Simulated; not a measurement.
# Ga4Br4Te4, revPBE: a self-consistent calculation at fixed positions

Program: an electronic-structure code (development build), plane waves with its own PAW datasets. The cell is a known structure type with other elements put in, at an estimated volume, with no exact symmetry. It was generated, and needn't be a real material.

## Input

Lengths are in Å, energies in eV and positions fractional. Keys for the starting density, mixing and convergence are left out.

```yaml
crystal:
  lattice:
    - [6.1364885, 0.1164363, -0.00640193]
    - [0.28782705, 14.94803682, -0.35327072]
    - [-0.0044657, -0.09968568, 4.24329874]
  atoms:
    - { symbol: Ga, position: [0.008074, 0.323517, 0.01975] }
    - { symbol: Ga, position: [0.989282, 0.681491, 0.982974] }
    - { symbol: Ga, position: [0.541738, 0.183778, 0.542613] }
    - { symbol: Ga, position: [0.471687, 0.807295, 0.585013] }
    - { symbol: Br, position: [0.257524, 0.429427, 0.977725] }
    - { symbol: Br, position: [0.719149, 0.569837, 0.068111] }
    - { symbol: Br, position: [0.803311, 0.069884, 0.519496] }
    - { symbol: Br, position: [0.208103, 0.944234, 0.52773] }
    - { symbol: Te, position: [0.296314, 0.168901, 0.998542] }
    - { symbol: Te, position: [0.786887, 0.851518, 0.955143] }
    - { symbol: Te, position: [0.721203, 0.345487, 0.567709] }
    - { symbol: Te, position: [0.258818, 0.67707, 0.484577] }
kpoints:
  mp_grid: { grid: [3, 2, 4], shift: [0.0, 0.0, 0.0] }
magnetization:
  spin_polarized: false
scf:
  occupations: { method: cold, width: 0.0117 }
  lower_state_search: "off"
hamiltonian:
  pseudopotentials: { kind: paw }
  xc: revpbe
basis:
  ecutwfc: 420
```

## Result

- Free energy: -54248.9221 eV per cell, -4520.7435 eV per atom (its zero depends on the PAW datasets)
- Energy extrapolated to zero smearing: -54248.9221 eV per cell
- Valence electrons: 144
- k-points at the start of the run: 14
- Spin: not polarised

Electrons near each atom are the smooth valence density's integral over a sphere (radii in Å: Ga 1.40, Br 1.40, Te 1.40). The spheres may overlap, only waves up to 11 Å⁻¹ are summed, and the values aren't ionic charges.

| Atom | Electrons |
|---|---|
| Ga 1 | 12.00 |
| Ga 2 | 11.89 |
| Ga 3 | 12.15 |
| Ga 4 | 11.96 |
| Br 5 | 6.15 |
| Br 6 | 6.04 |
| Br 7 | 6.12 |
| Br 8 | 6.04 |
| Te 9 | 14.13 |
| Te 10 | 14.03 |
| Te 11 | 14.10 |
| Te 12 | 14.21 |

Long-wave Fourier components of the smooth valence density, as its integral over the cell times exp(-iG·r), in electrons:

| h k l | d, Å | Re | Im |
|---|---|---|---|
| 0 1 0 | 14.928 | 0.12 | -0.14 |
| 0 2 0 | 7.464 | -41.5 | 2.35 |
| 1 0 0 | 6.133 | -1.52 | 0.95 |
| 1 1 0 | 5.751 | -8.50 | 6.44 |
| 1 -1 0 | 5.598 | -16.3 | -6.11 |
| 0 3 0 | 4.976 | 2.69 | -3.77 |
| 1 2 0 | 4.830 | -19.8 | 10.2 |
| 1 -2 0 | 4.652 | 29.6 | -1.08 |
| 0 0 1 | 4.240 | 1.94 | 15.2 |
| 0 1 -1 | 4.130 | -6.85 | -6.87 |
| 0 1 1 | 4.029 | -8.83 | 3.33 |
| 1 3 0 | 3.938 | 32.1 | -0.79 |
| 1 -3 0 | 3.794 | 41.4 | -2.46 |
| 0 2 -1 | 3.763 | 10.6 | 10.1 |

This state isn't known to be the ground state.
